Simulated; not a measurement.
# LiRhPb6, PBEsol: a self-consistent calculation at fixed positions

Program: an electronic-structure code (development build), plane waves with its own PAW datasets. The cell is a known structure type with other elements put in, at an estimated volume. It was generated, and needn't be a real material.

## Input

Lengths are in Å, energies in eV and positions fractional. Keys for the starting density, mixing and convergence are left out.

```yaml
crystal:
  lattice:
    - [3.35955164, 5.81891027, 0.0]
    - [-3.35955164, 5.81891027, 0.0]
    - [0.0, -3.87927351, 6.04911767]
  atoms:
    - { symbol: Li, position: [0.5, 0.5, 0.5] }
    - { symbol: Rh, position: [0.0, 0.0, 0.0] }
    - { symbol: Pb, position: [0.2352, 0.8902, 0.7615] }
    - { symbol: Pb, position: [0.6361, 0.2352, 0.7615] }
    - { symbol: Pb, position: [0.8902, 0.6361, 0.7615] }
    - { symbol: Pb, position: [0.7648, 0.1098, 0.2385] }
    - { symbol: Pb, position: [0.3639, 0.7648, 0.2385] }
    - { symbol: Pb, position: [0.1098, 0.3639, 0.2385] }
kpoints:
  mp_grid: { grid: [3, 3, 3], shift: [0.0, 0.0, 0.5] }
magnetization:
  spin_polarized: false
scf:
  occupations: { method: gaussian, width: 0.0158 }
  lower_state_search: "off"
hamiltonian:
  pseudopotentials: { kind: paw }
  xc: pbesol
basis:
  ecutwfc: 420
```

## Result

- Free energy: -77068.9029 eV per cell, -9633.6129 eV per atom (its zero depends on the PAW datasets)
- Energy extrapolated to zero smearing: -77068.9018 eV per cell
- Valence electrons: 104
- k-points at the start of the run: 6
- Spin: not polarised

Electrons near each atom are the smooth valence density's integral over a sphere (radii in Å: Li 1.40, Rh 1.40, Pb 1.40). The spheres may overlap, only waves up to 11 Å⁻¹ are summed, and the values aren't ionic charges.

| Atom | Electrons |
|---|---|
| Li 1 | 2.97 |
| Rh 2 | 17.03 |
| Pb 3 | 12.06 |
| Pb 4 | 12.06 |
| Pb 5 | 12.06 |
| Pb 6 | 12.06 |
| Pb 7 | 12.06 |
| Pb 8 | 12.06 |

Long-wave Fourier components of the smooth valence density, as its integral over the cell times exp(-iG·r), in electrons:

| h k l | d, Å | Re | Im |
|---|---|---|---|
| 0 0 1 | 6.049 | 17.6 | 0.00 |
| 0 1 0 | 5.541 | 17.0 | 0.00 |
| 1 0 0 | 5.541 | 17.0 | 0.00 |
| 1 1 -1 | 5.541 | 17.0 | 0.00 |
| 1 0 -1 | 4.898 | 25.4 | 0.00 |
| 1 1 0 | 4.898 | 25.4 | 0.00 |
| 0 1 -1 | 4.898 | 25.4 | 0.00 |
| 0 1 1 | 3.578 | 7.70 | 0.00 |
| 1 0 1 | 3.578 | 7.70 | 0.00 |
| 1 1 -2 | 3.578 | 7.70 | 0.00 |
| 1 -1 0 | 3.360 | -9.49 | 0.00 |
| 2 1 -1 | 3.360 | -9.49 | 0.00 |
| 1 2 -1 | 3.360 | -9.49 | 0.00 |
| 0 1 -2 | 3.079 | 6.97 | 0.00 |

This state isn't known to be the ground state.
